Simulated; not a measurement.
# Mn6S6Ag2O4Fe2, PBE: a self-consistent calculation at fixed positions

Program: an electronic-structure code (development build), plane waves with its own PAW datasets. The cell is a stack of two films. It was generated, and needn't be a real material.

## Input

Lengths are in Å, energies in eV and positions fractional. Keys for the starting density, mixing and convergence are left out.

```yaml
crystal:
  lattice:
    - [3.628879, 0.041885, 0.027706]
    - [-0.076855, -6.257331, -0.160164]
    - [0.129957, 0.409417, 16.424337]
  atoms:
    - { symbol: Mn, position: [0.590398, 0.138584, 0.158452], spin: 4.5 }
    - { symbol: Mn, position: [0.095134, 0.138365, 0.395682], spin: 4.5 }
    - { symbol: Mn, position: [0.595104, 0.137158, 0.63132], spin: 4.5 }
    - { symbol: Mn, position: [0.098219, 0.642508, 0.079362], spin: 4.5 }
    - { symbol: Mn, position: [0.592567, 0.63929, 0.314791], spin: 4.5 }
    - { symbol: Mn, position: [0.090383, 0.639609, 0.555304], spin: 4.5 }
    - { symbol: S, position: [0.598428, 0.520762, 0.158732] }
    - { symbol: S, position: [0.087091, 0.521371, 0.395973] }
    - { symbol: S, position: [0.593874, 0.51978, 0.632894] }
    - { symbol: S, position: [0.095944, 0.023547, 0.079967] }
    - { symbol: S, position: [0.592462, 0.026599, 0.318392] }
    - { symbol: S, position: [0.096132, 0.022099, 0.552928] }
    - { symbol: Ag, position: [0.014616, 0.915428, 0.787713] }
    - { symbol: Ag, position: [0.516075, 0.803693, 0.921537] }
    - { symbol: O, position: [0.018447, 0.221355, 0.818152] }
    - { symbol: O, position: [0.515015, 0.111218, 0.951423] }
    - { symbol: O, position: [0.008156, 0.602848, 0.760651] }
    - { symbol: O, position: [0.51586, 0.493629, 0.890796] }
    - { symbol: Fe, position: [0.513115, 0.41745, 0.786927], spin: 4.0 }
    - { symbol: Fe, position: [0.015418, 0.30751, 0.922626], spin: 4.0 }
kpoints:
  mp_grid: { grid: [5, 3, 2], shift: [0.0, 0.0, 0.5] }
magnetization:
  spin_polarized: true
scf:
  occupations: { method: fermi_dirac, width: 0.0773 }
hamiltonian:
  pseudopotentials: { kind: paw }
  xc: pbe
basis:
  ecutwfc: 420
```

## Result

- Free energy: -55213.7149 eV per cell, -2760.6857 eV per atom (its zero depends on the PAW datasets)
- Energy extrapolated to zero smearing: -55213.6434 eV per cell
- Valence electrons: 220
- k-points at the start of the run: 15
- Spin: collinear

Electrons near each atom are the smooth valence density's integral over a sphere (radii in Å: Mn 1.40, S 1.32, Ag 1.40, O 0.95, Fe 1.40). The spheres may overlap, only waves up to 11 Å⁻¹ are summed, and the values aren't ionic charges. The spin moments are the program's own, from other spheres that don't overlap.

| Atom | Electrons | Spin moment, μB |
|---|---|---|
| Mn 1 | 14.16 | 3.78 |
| Mn 2 | 14.19 | -3.84 |
| Mn 3 | 14.16 | 3.80 |
| Mn 4 | 14.07 | -3.85 |
| Mn 5 | 14.07 | 3.95 |
| Mn 6 | 14.11 | -3.85 |
| S 7 | 5.44 | -0.02 |
| S 8 | 5.43 | 0.01 |
| S 9 | 5.41 | 0.00 |
| S 10 | 5.40 | -0.02 |
| S 11 | 5.48 | -0.02 |
| S 12 | 5.47 | 0.03 |
| Ag 13 | 18.30 | 0.03 |
| Ag 14 | 18.30 | -0.02 |
| O 15 | 5.71 | 0.12 |
| O 16 | 5.54 | 0.14 |
| O 17 | 5.55 | -0.16 |
| O 18 | 5.73 | -0.10 |
| Fe 19 | 15.69 | -3.11 |
| Fe 20 | 15.53 | 3.13 |

Long-wave Fourier components of the smooth valence density, as its integral over the cell times exp(-iG·r), in electrons:

| h k l | d, Å | Re | Im |
|---|---|---|---|
| 0 0 1 | 16.407 | 22.9 | 30.2 |
| 0 0 2 | 8.204 | -6.85 | 23.6 |
| 0 1 0 | 6.250 | -1.65 | -1.85 |
| 0 1 -1 | 5.941 | -4.09 | 3.89 |
| 0 1 1 | 5.745 | 2.49 | -0.97 |
| 0 0 3 | 5.469 | -10.1 | 4.41 |
| 0 1 -2 | 5.096 | 0.32 | 7.30 |
| 0 1 2 | 4.856 | 3.46 | 3.02 |
| 0 1 -3 | 4.222 | 4.61 | 5.44 |
| 0 0 4 | 4.102 | -37.9 | -19.8 |
| 0 1 3 | 4.017 | -0.20 | 2.85 |
| 1 0 0 | 3.628 | -0.15 | -0.15 |
| 1 0 1 | 3.553 | -9.18 | 12.0 |
| 1 0 -1 | 3.531 | -13.6 | -6.27 |

This state isn't known to be the ground state.
